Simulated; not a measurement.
# SnLiMgPd, a composed functional: a self-consistent calculation at fixed positions

Program: an electronic-structure code (development build), plane waves with its own PAW datasets. The cell matches entry 7221473 of the Crystallography Open Database, at 0.973 times its volume per atom.

## Input

Lengths are in Å, energies in eV and positions fractional. Keys for the starting density, mixing and convergence are left out.

```yaml
crystal:
  lattice:
    - [0.0, 3.181172, 3.181172]
    - [3.181172, 0.0, 3.181172]
    - [3.181172, 3.181172, 0.0]
  atoms:
    - { symbol: Sn, position: [0.0, 0.0, 0.0] }
    - { symbol: Li, position: [0.75, 0.75, 0.75] }
    - { symbol: Mg, position: [0.5, 0.5, 0.5] }
    - { symbol: Pd, position: [0.25, 0.25, 0.25] }
kpoints:
  mp_grid: { grid: [3, 3, 3], shift: [0, 0, 0] }
magnetization:
  spin_polarized: false
scf:
  occupations: { method: fermi_dirac, width: 0.0517 }
hamiltonian:
  pseudopotentials: { kind: paw }
  xc: { exchange: pbesol, correlation: pbesol, exx: { coeff: 0.305 } }
basis:
  ecutwfc: 420
```

## Result

The hybrid ran on the mesh above. Its free energy and density were then corrected to a 5×5×5 mesh, by adding the change that a PBEsol run showed between the two meshes.

- Free energy: -15034.5681 eV per cell, -3758.6420 eV per atom (its zero depends on the PAW datasets)
- Valence electrons: 45
- k-points at the start of the run: 4
- Spin: not polarised

Electrons near each atom are the smooth valence density's integral over a sphere (radii in Å: Sn 1.40, Li 1.40, Mg 1.40, Pd 1.40). The spheres may overlap, only waves up to 11 Å⁻¹ are summed, and the values aren't ionic charges.

| Atom | Electrons |
|---|---|
| Sn 1 | 12.40 |
| Li 2 | 2.93 |
| Mg 3 | 9.06 |
| Pd 4 | 17.50 |

Long-wave Fourier components of the smooth valence density, as its integral over the cell times exp(-iG·r), in electrons:

| h k l | d, Å | Re | Im |
|---|---|---|---|
| 0 0 1 | 3.673 | 1.82 | -11.4 |
| 0 1 0 | 3.673 | 1.82 | -11.4 |
| 1 0 0 | 3.673 | 1.82 | -11.4 |
| 1 1 1 | 3.673 | 1.82 | 11.4 |
| 0 1 1 | 3.181 | 1.68 | 0.00 |
| 1 0 1 | 3.181 | 1.68 | 0.00 |
| 1 1 0 | 3.181 | 1.68 | 0.00 |
| 1 2 1 | 2.249 | 22.4 | 0.00 |
| 2 1 1 | 2.249 | 22.4 | 0.00 |
| 0 1 -1 | 2.249 | 22.4 | 0.00 |
| 1 0 -1 | 2.249 | 22.4 | 0.00 |
| 1 1 2 | 2.249 | 22.4 | 0.00 |
| 1 -1 0 | 2.249 | 22.4 | 0.00 |
| 0 1 2 | 1.918 | -0.69 | 5.42 |

This state isn't known to be the ground state.
